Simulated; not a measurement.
# F6CsCl, r2SCAN with spin-orbit coupling: a self-consistent calculation at fixed positions

Program: an electronic-structure code (development build), plane waves with its own PAW datasets. The cell is a known structure type with other elements put in, then strained and with its atoms displaced. It was generated, and needn't be a real material.

## Input

Lengths are in Å, energies in eV and positions fractional. Keys for the starting density, mixing and convergence are left out.

```yaml
crystal:
  lattice:
    - [5.135612, 0.010695, -0.035387]
    - [-0.570826, 5.078644, 0.000617]
    - [-0.617681, -0.653147, 5.037069]
  atoms:
    - { symbol: F, position: [0.043326, 0.797368, 0.717932] }
    - { symbol: F, position: [0.656795, 0.052614, 0.815912] }
    - { symbol: F, position: [0.786314, 0.702313, 0.086649] }
    - { symbol: F, position: [0.900879, 0.185941, 0.336736] }
    - { symbol: F, position: [0.32176, 0.92571, 0.190015] }
    - { symbol: F, position: [0.178222, 0.26018, 0.903277] }
    - { symbol: Cs, position: [0.495056, 0.500893, 0.48161] }
    - { symbol: Cl, position: [0.031076, 0.013602, 0.004329] }
kpoints:
  mp_grid: { grid: [4, 4, 4], shift: [0.5, 0.0, 0.0] }
magnetization:
  noncollinear: true
  spin_orbit: true
scf:
  occupations: { method: methfessel_paxton, width: 0.0937 }
hamiltonian:
  pseudopotentials: { kind: paw_fr }
  xc: r2scan
basis:
  ecutwfc: 500
```

## Result

- Free energy: -11605.9009 eV per cell, -1450.7376 eV per atom (its zero depends on the PAW datasets)
- Energy extrapolated to zero smearing: -11605.9009 eV per cell
- Valence electrons: 58
- k-points at the start of the run: 32
- Spin: spinor wavefunctions, with every site's spin moment under 0.01 μB

Electrons near each atom are the smooth valence density's integral over a sphere (radii in Å: F 0.96, Cs 1.40, Cl 1.28). The spheres may overlap, only waves up to 11 Å⁻¹ are summed, and the values aren't ionic charges.

| Atom | Electrons |
|---|---|
| F 1 | 6.66 |
| F 2 | 6.58 |
| F 3 | 6.62 |
| F 4 | 6.60 |
| F 5 | 6.63 |
| F 6 | 6.78 |
| Cs 7 | 6.70 |
| Cl 8 | 7.01 |

Long-wave Fourier components of the smooth valence density, as its integral over the cell times exp(-iG·r), in electrons:

| h k l | d, Å | Re | Im |
|---|---|---|---|
| 1 0 0 | 5.053 | 8.25 | 1.36 |
| 0 1 0 | 5.037 | 13.0 | 0.44 |
| 0 0 1 | 5.032 | 10.2 | 0.09 |
| 1 0 -1 | 3.849 | 4.56 | -3.19 |
| 1 -1 0 | 3.816 | 7.98 | -0.37 |
| 0 1 -1 | 3.815 | 8.85 | 0.68 |
| 1 1 0 | 3.362 | 2.64 | -1.68 |
| 0 1 1 | 3.350 | 8.10 | 2.65 |
| 1 0 1 | 3.337 | 5.32 | 0.54 |
| 1 1 -1 | 3.063 | 3.34 | 0.70 |
| 1 -1 -1 | 3.054 | 4.22 | -3.18 |
| 1 -1 1 | 3.027 | 5.83 | -1.30 |
| 1 1 1 | 2.588 | -25.4 | -4.44 |
| 2 0 0 | 2.527 | -2.62 | -0.90 |

This state isn't known to be the ground state.
